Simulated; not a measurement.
# Bi8Ti4, PBE: a self-consistent calculation at fixed positions

Program: an electronic-structure code (development build), plane waves with its own PAW datasets. The cell matches entry 2241797 of the Crystallography Open Database, at 1.045 times its volume per atom.

## Input

Lengths are in Å, energies in eV and positions fractional. Keys for the starting density, mixing and convergence are left out.

```yaml
crystal:
  lattice:
    - [-5.849793, 0.0, 0.0]
    - [2.924897, 0.0, 9.886581]
    - [2.924897, 5.233249, 0.0]
  atoms:
    - { symbol: Bi, position: [0.04615, 0.0923, 0.25] }
    - { symbol: Bi, position: [0.20385, 0.4077, 0.25] }
    - { symbol: Bi, position: [0.95385, 0.9077, 0.75] }
    - { symbol: Bi, position: [0.79615, 0.5923, 0.75] }
    - { symbol: Bi, position: [0.4571, 0.25, 0.9142] }
    - { symbol: Bi, position: [0.7929, 0.25, 0.5858] }
    - { symbol: Bi, position: [0.5429, 0.75, 0.0858] }
    - { symbol: Bi, position: [0.2071, 0.75, 0.4142] }
    - { symbol: Ti, position: [0.49898, 0.99796, 0.25] }
    - { symbol: Ti, position: [0.75102, 0.50204, 0.25] }
    - { symbol: Ti, position: [0.50102, 0.00204, 0.75] }
    - { symbol: Ti, position: [0.24898, 0.49796, 0.75] }
kpoints:
  mp_grid: { grid: [4, 2, 4], shift: [0.0, 0.5, 0.5] }
magnetization:
  spin_polarized: false
scf:
  occupations: { method: fermi_dirac }
  lower_state_search: "off"
hamiltonian:
  pseudopotentials: { kind: paw }
  xc: pbe
basis:
  ecutwfc: 420
```

## Result

- Free energy: -109172.9198 eV per cell, -9097.7433 eV per atom (its zero depends on the PAW datasets)
- Energy extrapolated to zero smearing: -109172.7956 eV per cell
- Valence electrons: 168
- k-points at the start of the run: 10
- Spin: not polarised

Electrons near each atom are the smooth valence density's integral over a sphere (radii in Å: Bi 1.40, Ti 1.40). The spheres may overlap, only waves up to 11 Å⁻¹ are summed, and the values aren't ionic charges.

| Atom | Electrons |
|---|---|
| Bi 1 | 12.86 |
| Bi 2 | 12.86 |
| Bi 3 | 12.86 |
| Bi 4 | 12.86 |
| Bi 5 | 12.87 |
| Bi 6 | 12.87 |
| Bi 7 | 12.87 |
| Bi 8 | 12.87 |
| Ti 9 | 10.76 |
| Ti 10 | 10.76 |
| Ti 11 | 10.76 |
| Ti 12 | 10.76 |

Long-wave Fourier components of the smooth valence density, as the integral over the cell of the density times exp(-iG·r), in electrons:

| h k l | d, Å | Re | Im |
|---|---|---|---|
| 1 0 -1 | 4.944 | -6.73 | 0.00 |
| 1 -1 -1 | 4.944 | 6.73 | 0.00 |
| 1 0 0 | 4.944 | -6.73 | 0.00 |
| 1 -1 0 | 4.944 | -6.73 | 0.00 |
| 0 2 0 | 4.943 | 11.2 | 0.00 |
| 0 1 1 | 4.625 | -1.09 | 0.00 |
| 0 1 -1 | 4.625 | 1.09 | 0.00 |
| 1 -2 0 | 4.037 | -6.28 | 0.00 |
| 1 -2 -1 | 4.037 | -6.28 | 0.00 |
| 1 1 0 | 4.037 | -6.27 | 0.00 |
| 1 1 -1 | 4.037 | 6.27 | 0.00 |
| 1 2 0 | 3.127 | 15.3 | 0.00 |
| 1 2 -1 | 3.127 | 15.3 | 0.00 |
| 1 -3 0 | 3.127 | 15.3 | 0.00 |

This state isn't known to be the ground state.
